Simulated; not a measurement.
# NiSnF6, r2SCAN: a self-consistent calculation at fixed positions

Program: an electronic-structure code (development build), plane waves with its own PAW datasets. The cell is strained, with displaced atoms. It was generated, and needn't be a real material.

## Input

Lengths are in Å, energies in eV and positions fractional. Keys for the starting density, mixing and convergence are left out.

```yaml
crystal:
  lattice:
    - [2.614782, 4.502018, -0.002231]
    - [-2.571698, 4.477143, -0.001058]
    - [-2.587103, 1.482395, 4.65091]
  atoms:
    - { symbol: Ni, position: [0.498192, 0.020708, 0.492354] }
    - { symbol: Sn, position: [0.964727, 0.026675, 0.986314] }
    - { symbol: F, position: [0.406005, 0.576439, 0.20209] }
    - { symbol: F, position: [0.012476, 0.173016, 0.261419] }
    - { symbol: F, position: [0.793341, 0.800343, 0.228344] }
    - { symbol: F, position: [0.587326, 0.424676, 0.781791] }
    - { symbol: F, position: [0.994452, 0.77898, 0.763844] }
    - { symbol: F, position: [0.178579, 0.23057, 0.72841] }
kpoints:
  mp_grid: { grid: [4, 5, 4], shift: [0.5, 0.0, 0.0] }
magnetization:
  spin_polarized: true
scf:
  occupations: { method: fermi_dirac }
hamiltonian:
  pseudopotentials: { kind: paw }
  xc: r2scan
basis:
  ecutwfc: 500
```

## Result

- Free energy: -16742.2291 eV per cell, -2092.7786 eV per atom (its zero depends on the PAW datasets)
- Energy extrapolated to zero smearing: -16742.2291 eV per cell
- Valence electrons: 74
- k-points at the start of the run: 40
- Spin: collinear
- Total spin moment of the cell: about 2.0 μB

Electrons near each atom are the smooth valence density's integral over a sphere (radii in Å: Ni 1.38, Sn 1.40, F 0.96). The spheres may overlap, only waves up to 11 Å⁻¹ are summed, and the values aren't ionic charges. The spin moments are the program's own, from other spheres that don't overlap.

| Atom | Electrons | Spin moment, μB |
|---|---|---|
| Ni 1 | 16.37 | 1.79 |
| Sn 2 | 13.09 | 0.00 |
| F 3 | 6.70 | 0.04 |
| F 4 | 6.70 | 0.03 |
| F 5 | 6.77 | 0.02 |
| F 6 | 6.83 | 0.01 |
| F 7 | 6.68 | 0.04 |
| F 8 | 6.71 | 0.03 |

Long-wave Fourier components of the smooth valence density, as the integral over the cell of the density times exp(-iG·r), in electrons:

| h k l | d, Å | Re | Im |
|---|---|---|---|
| 0 0 1 | 4.651 | -1.68 | 0.28 |
| 1 0 0 | 4.290 | 1.18 | 1.89 |
| 1 1 0 | 4.275 | 0.47 | 3.08 |
| 0 1 1 | 4.259 | -1.78 | 0.22 |
| 1 0 -1 | 3.789 | 16.9 | 1.20 |
| 1 1 1 | 3.774 | 22.6 | 0.79 |
| 0 1 0 | 3.765 | 19.3 | -3.05 |
| 1 0 1 | 2.758 | 21.3 | 4.72 |
| 1 1 -1 | 2.755 | 25.9 | 0.49 |
| 0 1 2 | 2.751 | 24.8 | 0.25 |
| 2 1 0 | 2.603 | 5.34 | -0.12 |
| 1 -1 -1 | 2.593 | 4.10 | 4.40 |
| 1 2 1 | 2.582 | 7.93 | -3.98 |
| 1 0 -2 | 2.374 | -8.51 | -0.08 |

This state isn't known to be the ground state.
